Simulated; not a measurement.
# TlOCH3, r2SCAN: a self-consistent calculation at fixed positions

Program: an electronic-structure code (development build), plane waves with its own PAW datasets. The system is an isolated atom, molecule or cluster in a periodic box.

## Input

Lengths are in Å, energies in eV and positions fractional. Keys for the starting density, mixing and convergence are left out.

```yaml
crystal:
  lattice:
    - [10.35789, 0.0, 0.0]
    - [0.0, 11.2383, 0.0]
    - [0.0, 0.0, 11.492718]
  atoms:
    - { symbol: Tl, position: [0.542962553, 0.597946716, 0.51835139] }
    - { symbol: O, position: [0.555100712, 0.621072483, 0.370539077] }
    - { symbol: C, position: [0.514009445, 0.430589921, 0.568194868] }
    - { symbol: H, position: [0.496029559, 0.378927517, 0.501409263] }
    - { symbol: H, position: [0.588864043, 0.400526236, 0.629460923] }
    - { symbol: H, position: [0.411135957, 0.423931463, 0.61817089] }
kpoints:
  mp_grid: { grid: [1, 1, 1], shift: [0.0, 0.0, 0.0] }
magnetization:
  spin_polarized: false
scf:
  occupations: { method: fermi_dirac }
  lower_state_search: "off"
hamiltonian:
  pseudopotentials: { kind: paw }
  xc: r2scan
basis:
  ecutwfc: 500
```

## Result

- Free energy: -12320.2135 eV per cell, -2053.3689 eV per atom (its zero depends on the PAW datasets)
- Energy extrapolated to zero smearing: -12320.2135 eV per cell
- Valence electrons: 26
- k-points at the start of the run: 1
- Spin: not polarised

Electrons near each atom are the smooth valence density's integral over a sphere (radii in Å: Tl 1.40, O 0.95, C 1.06, H 0.66). The spheres may overlap, only waves up to 11 Å⁻¹ are summed, and the values aren't ionic charges.

| Atom | Electrons |
|---|---|
| Tl 1 | 12.13 |
| O 2 | 5.71 |
| C 3 | 4.49 |
| H 4 | 1.02 |
| H 5 | 0.85 |
| H 6 | 0.74 |

Long-wave Fourier components of the smooth valence density, as its integral over the cell times exp(-iG·r), in electrons:

| h k l | d, Å | Re | Im |
|---|---|---|---|
| 0 0 1 | 11.493 | -22.0 | -0.26 |
| 0 1 0 | 11.238 | -20.1 | 8.00 |
| 1 0 0 | 10.358 | -23.7 | 5.61 |
| 0 1 1 | 8.035 | 20.9 | -7.07 |
| 0 1 -1 | 8.035 | 13.4 | -6.30 |
| 1 0 1 | 7.694 | 21.2 | -4.43 |
| 1 0 -1 | 7.694 | 19.1 | -4.92 |
| 1 1 0 | 7.616 | 15.4 | -11.5 |
| 1 -1 0 | 7.616 | 21.4 | 3.06 |
| 1 1 1 | 6.349 | -17.3 | 10.9 |
| 1 1 -1 | 6.349 | -9.24 | 8.33 |
| 1 -1 1 | 6.349 | -15.5 | -3.12 |
| 1 -1 -1 | 6.349 | -20.9 | -1.94 |
| 0 0 2 | 5.746 | 12.9 | -1.02 |

This state isn't known to be the ground state.
